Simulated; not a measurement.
# YSe, PBE: a self-consistent calculation at fixed positions

Program: an electronic-structure code (development build), plane waves with its own PAW datasets. The cell is a crystal's, with a point defect. It was generated, and needn't be a real material.

## Input

Lengths are in Å, energies in eV and positions fractional. Keys for the starting density, mixing and convergence are left out.

```yaml
crystal:
  lattice:
    - [-0.019022, 2.818368, 2.827679]
    - [2.838658, -0.00642, 2.815077]
    - [2.839774, 2.806882, -0.007536]
  atoms:
    - { symbol: "Y", position: [0.015713, 0.98425, 0.993987] }
    - { symbol: Se, position: [0.507281, 0.501136, 0.493624] }
kpoints:
  mp_grid: { grid: [6, 6, 6], shift: [0.5, 0.5, 0.5] }
magnetization:
  spin_polarized: false
scf:
  occupations: { method: fermi_dirac }
  lower_state_search: "off"
hamiltonian:
  pseudopotentials: { kind: paw }
  xc: pbe
basis:
  ecutwfc: 420
```

## Result

- Free energy: -9321.2706 eV per cell, -4660.6353 eV per atom (its zero depends on the PAW datasets)
- Energy extrapolated to zero smearing: -9321.2568 eV per cell
- Valence electrons: 27
- k-points at the start of the run: 108
- Spin: not polarised

Electrons near each atom are the smooth valence density's integral over a sphere (radii in Å: Y 1.40, Se 1.40). The spheres may overlap, only waves up to 11 Å⁻¹ are summed, and the values aren't ionic charges.

| Atom | Electrons |
|---|---|
| Y 1 | 8.98 |
| Se 2 | 15.24 |

Long-wave Fourier components of the smooth valence density, as its integral over the cell times exp(-iG·r), in electrons:

| h k l | d, Å | Re | Im |
|---|---|---|---|
| 1 0 0 | 3.284 | -5.76 | -0.05 |
| 0 0 1 | 3.266 | -5.74 | -0.24 |
| 0 1 0 | 3.265 | -5.77 | 0.66 |
| 1 1 1 | 3.255 | -5.75 | 0.37 |
| 0 1 1 | 2.849 | 15.4 | 1.02 |
| 1 1 0 | 2.825 | 15.3 | -0.55 |
| 1 0 1 | 2.816 | 15.3 | -0.36 |
| 1 0 -1 | 2.013 | 10.6 | -1.06 |
| 1 -1 0 | 2.009 | 10.6 | -0.86 |
| 1 2 1 | 1.999 | 10.6 | 0.23 |
| 1 1 2 | 1.996 | 10.6 | 0.42 |
| 2 1 1 | 1.996 | 10.6 | -0.62 |
| 0 1 -1 | 1.993 | 10.5 | -0.20 |
| 1 -1 -1 | 1.721 | -4.62 | 0.06 |

This state isn't known to be the ground state.
